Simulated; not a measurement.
# Lu2Ni4, PBE: a self-consistent calculation at fixed positions

Program: an electronic-structure code (development build), plane waves with its own PAW datasets. The cell matches entry 1522270 of the Crystallography Open Database, at 1.040 times its volume per atom.

## Input

Lengths are in Å, energies in eV and positions fractional. Keys for the starting density, mixing and convergence are left out.

```yaml
crystal:
  lattice:
    - [0.0, 3.588686, 3.588686]
    - [3.588686, 0.0, 3.588686]
    - [3.588686, 3.588686, 0.0]
  atoms:
    - { symbol: Lu, position: [0.0, 0.0, 0.0] }
    - { symbol: Lu, position: [0.25, 0.25, 0.25] }
    - { symbol: Ni, position: [0.625, 0.625, 0.625] }
    - { symbol: Ni, position: [0.125, 0.625, 0.625] }
    - { symbol: Ni, position: [0.625, 0.625, 0.125] }
    - { symbol: Ni, position: [0.625, 0.125, 0.625] }
kpoints:
  mp_grid: { grid: [4, 4, 4], shift: [0.0, 0.0, 0.0] }
magnetization:
  spin_polarized: false
scf:
  occupations: { method: fermi_dirac, width: 0.0526 }
  lower_state_search: "off"
hamiltonian:
  pseudopotentials: { kind: paw }
  xc: pbe
basis:
  ecutwfc: 420
```

## Result

- Free energy: -52826.6818 eV per cell, -8804.4470 eV per atom (its zero depends on the PAW datasets)
- Energy extrapolated to zero smearing: -52826.6653 eV per cell
- Valence electrons: 122
- k-points at the start of the run: 8
- Spin: not polarised

Electrons near each atom are the smooth valence density's integral over a sphere (radii in Å: Lu 1.40, Ni 1.38). The spheres may overlap, only waves up to 11 Å⁻¹ are summed, and the values aren't ionic charges.

| Atom | Electrons |
|---|---|
| Lu 1 | 22.98 |
| Lu 2 | 22.98 |
| Ni 3 | 17.74 |
| Ni 4 | 17.74 |
| Ni 5 | 17.74 |
| Ni 6 | 17.74 |

Long-wave Fourier components of the smooth valence density, as its integral over the cell times exp(-iG·r), in electrons:

| h k l | d, Å | Re | Im |
|---|---|---|---|
| 0 0 1 | 4.144 | -1.78 | 1.78 |
| 0 1 0 | 4.144 | -1.78 | 1.78 |
| 1 0 0 | 4.144 | -1.78 | 1.78 |
| 1 1 1 | 4.144 | -1.78 | -1.78 |
| 0 1 -1 | 2.538 | 30.7 | 0.00 |
| 1 0 -1 | 2.538 | 30.7 | 0.00 |
| 1 1 2 | 2.538 | 30.7 | 0.00 |
| 1 2 1 | 2.538 | 30.7 | 0.00 |
| 1 -1 0 | 2.538 | 30.7 | 0.00 |
| 2 1 1 | 2.538 | 30.7 | 0.00 |
| 0 1 2 | 2.164 | 29.3 | 29.3 |
| 0 2 1 | 2.164 | 29.3 | 29.3 |
| 1 0 2 | 2.164 | 29.3 | 29.3 |
| 1 1 -1 | 2.164 | 29.3 | -29.3 |

This state isn't known to be the ground state.
